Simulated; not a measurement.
# Yb2Cl2O4H4, r2SCAN: a self-consistent calculation at fixed positions

Program: an electronic-structure code (development build), plane waves with its own PAW datasets. The cell matches entry 4315698 of the Crystallography Open Database, at 1.018 times its volume per atom.

## Input

Lengths are in Å, energies in eV and positions fractional. Keys for the starting density, mixing and convergence are left out.

```yaml
crystal:
  lattice:
    - [6.210579, 0.0, 0.0]
    - [0.0, 3.547264, 0.0]
    - [-1.7468, 0.0, 6.344751]
  atoms:
    - { symbol: Yb, position: [0.28036, 0.25, 0.10779] }
    - { symbol: Yb, position: [0.71964, 0.75, 0.89221] }
    - { symbol: Cl, position: [0.2279, 0.75, 0.4242] }
    - { symbol: Cl, position: [0.7721, 0.25, 0.5758] }
    - { symbol: O, position: [0.1049, 0.75, 0.9072] }
    - { symbol: O, position: [0.8951, 0.25, 0.0928] }
    - { symbol: H, position: [0.13, 0.75, 0.7655] }
    - { symbol: H, position: [0.87, 0.25, 0.2345] }
    - { symbol: O, position: [0.5411, 0.75, 0.1587] }
    - { symbol: O, position: [0.4589, 0.25, 0.8413] }
    - { symbol: H, position: [0.6459, 0.75, 0.3005] }
    - { symbol: H, position: [0.3541, 0.25, 0.6995] }
kpoints:
  mp_grid: { grid: [3, 5, 3], shift: [0.0, 0.5, 0.0] }
magnetization:
  spin_polarized: false
scf:
  occupations: { method: fermi_dirac, width: 0.0242 }
  lower_state_search: standard
hamiltonian:
  pseudopotentials: { kind: paw }
  xc: r2scan
basis:
  ecutwfc: 500
```

## Result

- Free energy: -32130.2130 eV per cell, -2677.5178 eV per atom (its zero depends on the PAW datasets)
- Energy extrapolated to zero smearing: -32130.1873 eV per cell
- Valence electrons: 90
- k-points at the start of the run: 15
- Spin: not polarised

Electrons near each atom are the smooth valence density's integral over a sphere (radii in Å: Yb 1.40, Cl 1.28, O 0.95, H 0.66). The spheres may overlap, only waves up to 11 Å⁻¹ are summed, and the values aren't ionic charges.

| Atom | Electrons |
|---|---|
| Yb 1 | 21.96 |
| Yb 2 | 21.96 |
| Cl 3 | 6.26 |
| Cl 4 | 6.26 |
| O 5 | 5.89 |
| O 6 | 5.89 |
| H 7 | 1.00 |
| H 8 | 1.00 |
| O 9 | 5.89 |
| O 10 | 5.89 |
| H 11 | 1.00 |
| H 12 | 1.00 |

Long-wave Fourier components of the smooth valence density, as its integral over the cell times exp(-iG·r), in electrons:

| h k l | d, Å | Re | Im |
|---|---|---|---|
| 0 0 1 | 6.345 | 38.0 | 0.00 |
| 1 0 0 | 5.988 | -8.24 | 0.00 |
| 1 0 -1 | 5.079 | 16.3 | 0.00 |
| 1 0 1 | 3.872 | -24.5 | 0.00 |
| 1 0 -2 | 3.173 | 24.6 | 0.00 |
| 0 0 2 | 3.172 | 9.66 | 0.00 |
| 0 1 1 | 3.096 | -14.7 | 0.00 |
| 0 1 -1 | 3.096 | 14.7 | 0.00 |
| 1 1 0 | 3.052 | -21.9 | 0.00 |
| 1 -1 0 | 3.052 | 21.9 | 0.00 |
| 2 0 -1 | 3.037 | -19.3 | 0.00 |
| 2 0 0 | 2.994 | -27.1 | 0.00 |
| 1 1 -1 | 2.908 | -18.7 | 0.00 |
| 1 -1 -1 | 2.908 | 18.7 | 0.00 |

This state isn't known to be the ground state.
